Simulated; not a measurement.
# V10H5, PBE: a self-consistent calculation at fixed positions

Program: an electronic-structure code (development build), plane waves with its own PAW datasets. The cell is a slab in vacuum. It was generated, and needn't be a real material.

## Input

Lengths are in Å, energies in eV and positions fractional. Keys for the starting density, mixing and convergence are left out.

```yaml
crystal:
  lattice:
    - [4.444214, 0.0, 0.0]
    - [0.201642, 2.683741, 0.0]
    - [0.0, 0.0, 26.312133]
  atoms:
    - { symbol: V, position: [0.018683, 0.300716, 0.068084] }
    - { symbol: V, position: [0.03798, 0.623092, 0.162341] }
    - { symbol: V, position: [0.043353, 0.984668, 0.264626] }
    - { symbol: V, position: [0.047777, 0.355209, 0.355084] }
    - { symbol: V, position: [0.061813, 0.731582, 0.451163] }
    - { symbol: V, position: [0.502782, 0.650819, 0.022302] }
    - { symbol: V, position: [0.517182, 0.954335, 0.117203] }
    - { symbol: V, position: [0.525445, 0.323848, 0.214522] }
    - { symbol: V, position: [0.55736, 0.723047, 0.313062] }
    - { symbol: V, position: [0.591746, 0.068193, 0.40685] }
    - { symbol: H, position: [0.736524, 0.934201, 0.042165] }
    - { symbol: H, position: [0.779776, 0.287231, 0.141629] }
    - { symbol: H, position: [0.808153, 0.6659, 0.237236] }
    - { symbol: H, position: [0.812642, 0.994482, 0.329773] }
    - { symbol: H, position: [0.836868, 0.395825, 0.431775] }
kpoints:
  mp_grid: { grid: [4, 7, 1], shift: [0.5, 0.5, 0.0] }
magnetization:
  spin_polarized: false
scf:
  occupations: { method: fermi_dirac }
  lower_state_search: "off"
hamiltonian:
  pseudopotentials: { kind: paw }
  xc: pbe
basis:
  ecutwfc: 420
```

## Result

- Free energy: -29198.0186 eV per cell, -1946.5346 eV per atom (its zero depends on the PAW datasets)
- Energy extrapolated to zero smearing: -29197.7808 eV per cell
- Valence electrons: 135
- k-points at the start of the run: 14
- Spin: not polarised

Electrons near each atom are the smooth valence density's integral over a sphere (radii in Å: V 1.40, H 0.66). The spheres may overlap, only waves up to 11 Å⁻¹ are summed, and the values aren't ionic charges.

| Atom | Electrons |
|---|---|
| V 1 | 12.29 |
| V 2 | 12.47 |
| V 3 | 12.54 |
| V 4 | 12.54 |
| V 5 | 12.35 |
| V 6 | 12.39 |
| V 7 | 12.46 |
| V 8 | 12.33 |
| V 9 | 12.64 |
| V 10 | 12.44 |
| H 11 | 0.84 |
| H 12 | 0.80 |
| H 13 | 0.79 |
| H 14 | 0.88 |
| H 15 | 0.87 |

Long-wave Fourier components of the smooth valence density, as its integral over the cell times exp(-iG·r), in electrons:

| h k l | d, Å | Re | Im |
|---|---|---|---|
| 0 0 1 | 26.312 | 6.83 | -88.8 |
| 0 0 2 | 13.156 | -4.88 | 0.09 |
| 0 0 3 | 8.771 | 8.61 | -29.3 |
| 0 0 4 | 6.578 | -6.66 | -3.77 |
| 0 0 5 | 5.262 | 4.54 | -14.3 |
| 1 0 0 | 4.432 | 1.65 | 2.57 |
| 0 0 6 | 4.385 | -4.02 | -0.66 |
| 1 0 1 | 4.370 | -8.56 | -3.25 |
| 1 0 -1 | 4.370 | -13.2 | 1.17 |
| 1 0 2 | 4.200 | -3.94 | 2.30 |
| 1 0 -2 | 4.200 | 2.35 | -4.29 |
| 1 0 3 | 3.955 | -6.50 | 0.67 |
| 1 0 -3 | 3.955 | -9.72 | 6.98 |
| 0 0 7 | 3.759 | 7.81 | -11.2 |

This state isn't known to be the ground state.
